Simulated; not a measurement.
# I, r2SCAN: a self-consistent calculation at fixed positions

Program: an electronic-structure code (development build), plane waves with its own PAW datasets. The system is an isolated atom, molecule or cluster in a periodic box.

## Input

Lengths are in Å, energies in eV and positions fractional. Keys for the starting density, mixing and convergence are left out.

```yaml
crystal:
  lattice:
    - [8.502749, 0.0, 0.0]
    - [0.0, 8.502749, 0.0]
    - [0.0, 0.0, 8.502749]
  atoms:
    - { symbol: I, position: [0.5, 0.5, 0.5], spin: 1.0 }
kpoints:
  mp_grid: { grid: [1, 1, 1], shift: [0.0, 0.0, 0.0] }
magnetization:
  spin_polarized: true
scf:
  occupations: { method: fermi_dirac }
hamiltonian:
  pseudopotentials: { kind: paw }
  xc: r2scan
basis:
  ecutwfc: 500
```

## Result

- Free energy: -7526.7697 eV per cell, -7526.7697 eV per atom (its zero depends on the PAW datasets)
- Energy extrapolated to zero smearing: -7526.7515 eV per cell
- Valence electrons: 17
- k-points at the start of the run: 1 (the crystal's symmetry wasn't imposed)
- Spin: collinear
- Total spin moment of the cell: about 1.0 μB

Electrons near each atom are the smooth valence density's integral over a sphere (radii in Å: I 1.40). The spheres may overlap, only waves up to 11 Å⁻¹ are summed, and the values aren't ionic charges. The spin moments are the program's own, from other spheres that don't overlap.

| Atom | Electrons | Spin moment, μB |
|---|---|---|
| I 1 | 14.89 | 1.00 |

Long-wave Fourier components of the smooth valence density, as its integral over the cell times exp(-iG·r), in electrons:

| h k l | d, Å | Re | Im |
|---|---|---|---|
| 0 0 1 | 8.503 | -15.7 | 0.00 |
| 0 1 0 | 8.503 | -15.7 | 0.00 |
| 1 0 0 | 8.503 | -15.7 | 0.00 |
| 0 1 1 | 6.012 | 14.7 | 0.00 |
| 0 1 -1 | 6.012 | 14.5 | 0.00 |
| 1 0 1 | 6.012 | 14.5 | 0.00 |
| 1 0 -1 | 6.012 | 14.7 | 0.00 |
| 1 1 0 | 6.012 | 14.5 | 0.00 |
| 1 -1 0 | 6.012 | 14.7 | 0.00 |
| 1 1 1 | 4.909 | -13.5 | 0.00 |
| 1 1 -1 | 4.909 | -13.5 | 0.00 |
| 1 -1 1 | 4.909 | -13.5 | 0.00 |
| 1 -1 -1 | 4.909 | -13.9 | 0.00 |
| 0 0 2 | 4.251 | 12.7 | 0.00 |

This state isn't known to be the ground state.
